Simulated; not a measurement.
# ZnO2, r2SCAN: a self-consistent calculation at fixed positions

Program: an electronic-structure code (development build), plane waves with its own PAW datasets. The cell is a crystal's, with a point defect. It was generated, and needn't be a real material.

## Input

Lengths are in Å, energies in eV and positions fractional. Keys for the starting density, mixing and convergence are left out.

```yaml
crystal:
  lattice:
    - [1.570467, 2.846269, -0.023262]
    - [-1.689015, 2.914713, -0.004968]
    - [-0.02853, -0.025418, 5.130469]
  atoms:
    - { symbol: Zn, position: [0.723126, 0.660399, 0.47445] }
    - { symbol: O, position: [0.359893, 0.361661, 0.341678] }
    - { symbol: O, position: [0.651055, 0.707575, 0.88946] }
kpoints:
  mp_grid: { grid: [6, 6, 4], shift: [0.0, 0.5, 0.0] }
magnetization:
  spin_polarized: false
scf:
  occupations: { method: fermi_dirac }
  lower_state_search: "off"
hamiltonian:
  pseudopotentials: { kind: paw }
  xc: r2scan
basis:
  ecutwfc: 500
```

## Result

- Free energy: -4456.4505 eV per cell, -1485.4835 eV per atom (its zero depends on the PAW datasets)
- Energy extrapolated to zero smearing: -4456.3438 eV per cell
- Valence electrons: 24
- k-points at the start of the run: 72
- Spin: not polarised

Electrons near each atom are the smooth valence density's integral over a sphere (radii in Å: Zn 1.40, O 0.95). The spheres may overlap, only waves up to 11 Å⁻¹ are summed, and the values aren't ionic charges.

| Atom | Electrons |
|---|---|
| Zn 1 | 11.42 |
| O 2 | 5.53 |
| O 3 | 5.18 |

Long-wave Fourier components of the smooth valence density, as its integral over the cell times exp(-iG·r), in electrons:

| h k l | d, Å | Re | Im |
|---|---|---|---|
| 0 0 1 | 5.130 | -8.85 | -2.79 |
| 0 1 0 | 2.887 | -8.28 | 7.64 |
| 1 1 0 | 2.878 | -9.49 | -4.43 |
| 1 0 0 | 2.786 | -6.41 | 7.97 |
| 0 0 2 | 2.565 | 6.39 | 9.73 |
| 0 1 1 | 2.521 | 0.87 | 0.12 |
| 1 1 -1 | 2.521 | -0.07 | 0.76 |
| 0 1 -1 | 2.510 | 8.38 | -4.05 |
| 1 1 1 | 2.499 | 8.36 | 0.66 |
| 1 0 -1 | 2.463 | 4.13 | -4.25 |
| 1 0 1 | 2.433 | -2.19 | -2.58 |
| 1 1 -2 | 1.925 | -5.37 | -1.86 |
| 0 1 2 | 1.922 | -4.83 | 2.93 |
| 0 1 -2 | 1.913 | -0.36 | 9.68 |

This state isn't known to be the ground state.
